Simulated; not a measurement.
# Fe2Cl6, a composed functional: a self-consistent calculation at fixed positions

Program: an electronic-structure code (development build), plane waves with its own PAW datasets. The cell is a slab in vacuum. It was generated, and needn't be a real material.

## Input

Lengths are in Å, energies in eV and positions fractional. Keys for the starting density, mixing and convergence are left out.

```yaml
crystal:
  lattice:
    - [5.978733, 0.0, 0.0]
    - [2.953421, 6.111674, 0.0]
    - [0.0, 0.0, 21.37552767]
  atoms:
    - { symbol: Fe, position: [0.371963, 0.780626, 0.58012673], spin: -4.0 }
    - { symbol: Fe, position: [0.271633, 0.961946, 0.42615672], spin: 4.0 }
    - { symbol: Cl, position: [0.078042, 0.095476, 0.52537708], spin: 0.0 }
    - { symbol: Cl, position: [0.494612, 0.173832, 0.43526627], spin: 0.0 }
    - { symbol: Cl, position: [0.596761, 0.992496, 0.602349], spin: 0.0 }
    - { symbol: Cl, position: [0.578363, 0.656309, 0.48769792], spin: 0.0 }
    - { symbol: Cl, position: [0.189787, 0.555803, 0.56998252], spin: 0.0 }
    - { symbol: Cl, position: [0.060453, 0.734516, 0.397651], spin: 0.0 }
kpoints:
  mp_grid: { grid: [4, 3, 1], shift: [0.0, 0.5, 0.0] }
magnetization:
  spin_polarized: true
scf:
  occupations: { method: fermi_dirac }
hamiltonian:
  pseudopotentials: { kind: paw }
  xc: { exchange: { pbe: 0.28, slater: 0.72 }, correlation: pbe }
efield:
  axis: 3
  dipole_correction: true
basis:
  ecutwfc: 420
```

## Result

- Free energy: -15079.7254 eV per cell, -1884.9657 eV per atom (its zero depends on the PAW datasets)
- Energy extrapolated to zero smearing: -15079.6952 eV per cell
- Valence electrons: 74
- k-points at the start of the run: 7
- Spin: collinear
- Total spin moment of the cell: about 0.0 μB

Electrons near each atom are the smooth valence density's integral over a sphere (radii in Å: Fe 1.40, Cl 1.28). The spheres may overlap, only waves up to 11 Å⁻¹ are summed, and the values aren't ionic charges. The spin moments are the program's own, from other spheres that don't overlap.

| Atom | Electrons | Spin moment, μB |
|---|---|---|
| Fe 1 | 15.19 | -3.50 |
| Fe 2 | 14.94 | 3.60 |
| Cl 3 | 6.12 | 0.01 |
| Cl 4 | 6.04 | 0.19 |
| Cl 5 | 6.05 | -0.16 |
| Cl 6 | 6.13 | -0.03 |
| Cl 7 | 6.09 | -0.19 |
| Cl 8 | 6.04 | 0.17 |

Long-wave Fourier components of the smooth valence density, as its integral over the cell times exp(-iG·r), in electrons:

| h k l | d, Å | Re | Im |
|---|---|---|---|
| 0 0 1 | 21.375 | -65.4 | 1.32 |
| 0 0 2 | 10.688 | 42.9 | -2.04 |
| 0 0 3 | 7.125 | -14.5 | 1.84 |
| 0 1 0 | 6.112 | 20.8 | 22.0 |
| 0 1 1 | 5.876 | -21.8 | -22.1 |
| 0 1 -1 | 5.876 | -14.2 | -15.5 |
| 1 0 0 | 5.383 | -14.5 | -28.1 |
| 1 1 0 | 5.358 | 6.27 | -16.3 |
| 0 0 4 | 5.344 | -10.7 | -0.79 |
| 0 1 2 | 5.306 | 17.8 | 16.9 |
| 0 1 -2 | 5.306 | 3.65 | 3.85 |
| 1 0 1 | 5.220 | 11.2 | 19.5 |
| 1 0 -1 | 5.220 | 14.7 | 30.3 |
| 1 1 1 | 5.197 | -5.28 | 16.7 |

This state isn't known to be the ground state.
